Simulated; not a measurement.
# Fe2O4Ag2, r2SCAN: a self-consistent calculation at fixed positions

Program: an electronic-structure code (development build), plane waves with its own PAW datasets. The cell is strained, with displaced atoms. It was generated, and needn't be a real material.

## Input

Lengths are in Å, energies in eV and positions fractional. Keys for the starting density, mixing and convergence are left out.

```yaml
crystal:
  lattice:
    - [1.493274, 2.574061, -0.001556]
    - [-1.524054, 2.591832, -0.004443]
    - [0.011776, -0.014127, 12.346241]
  atoms:
    - { symbol: Fe, position: [0.990425, 0.043988, 0.008649], spin: 4.0 }
    - { symbol: Fe, position: [0.008082, 0.984915, 0.491849], spin: -4.0 }
    - { symbol: O, position: [0.328399, 0.351693, 0.09446] }
    - { symbol: O, position: [0.663239, 0.667217, 0.583169] }
    - { symbol: O, position: [0.36174, 0.312569, 0.430682] }
    - { symbol: O, position: [0.675802, 0.704081, 0.913812] }
    - { symbol: Ag, position: [0.34079, 0.352598, 0.251334] }
    - { symbol: Ag, position: [0.635113, 0.682975, 0.749189] }
kpoints:
  mp_grid: { grid: [7, 7, 2], shift: [0.5, 0.0, 0.0] }
magnetization:
  spin_polarized: true
scf:
  occupations: { method: fermi_dirac }
hamiltonian:
  pseudopotentials: { kind: paw }
  xc: r2scan
basis:
  ecutwfc: 500
```

## Result

- Free energy: -26451.6064 eV per cell, -3306.4508 eV per atom (its zero depends on the PAW datasets)
- Energy extrapolated to zero smearing: -26451.5891 eV per cell
- Valence electrons: 94
- k-points at the start of the run: 50
- Spin: collinear
- Total spin moment of the cell: about 0.0 μB

Electrons near each atom are the smooth valence density's integral over a sphere (radii in Å: Fe 1.40, O 0.95, Ag 1.40). The spheres may overlap, only waves up to 11 Å⁻¹ are summed, and the values aren't ionic charges. The spin moments are the program's own, from other spheres that don't overlap.

| Atom | Electrons | Spin moment, μB |
|---|---|---|
| Fe 1 | 15.63 | 3.84 |
| Fe 2 | 16.28 | -3.73 |
| O 3 | 5.80 | 0.28 |
| O 4 | 5.72 | -0.34 |
| O 5 | 5.85 | -0.29 |
| O 6 | 5.70 | 0.36 |
| Ag 7 | 18.23 | 0.01 |
| Ag 8 | 18.19 | 0.01 |

Long-wave Fourier components of the smooth valence density, as the integral over the cell of the density times exp(-iG·r), in electrons:

| h k l | d, Å | Re | Im |
|---|---|---|---|
| 0 0 1 | 12.346 | -0.77 | -1.40 |
| 0 0 2 | 6.173 | 5.80 | -0.81 |
| 0 0 3 | 4.115 | -2.15 | -3.71 |
| 0 0 4 | 3.087 | 39.1 | 0.82 |
| 0 1 0 | 2.619 | 1.61 | -0.20 |
| 1 0 0 | 2.592 | -1.41 | -0.54 |
| 1 1 0 | 2.583 | 3.24 | -0.45 |
| 0 1 -1 | 2.563 | 26.0 | -4.22 |
| 0 1 1 | 2.560 | -26.2 | -1.25 |
| 1 0 1 | 2.537 | -23.1 | -1.08 |
| 1 0 -1 | 2.536 | 25.3 | 3.30 |
| 1 1 -1 | 2.529 | -27.4 | 0.30 |
| 1 1 1 | 2.527 | 25.9 | -4.69 |
| 0 0 5 | 2.469 | -2.56 | -5.46 |

This state isn't known to be the ground state.
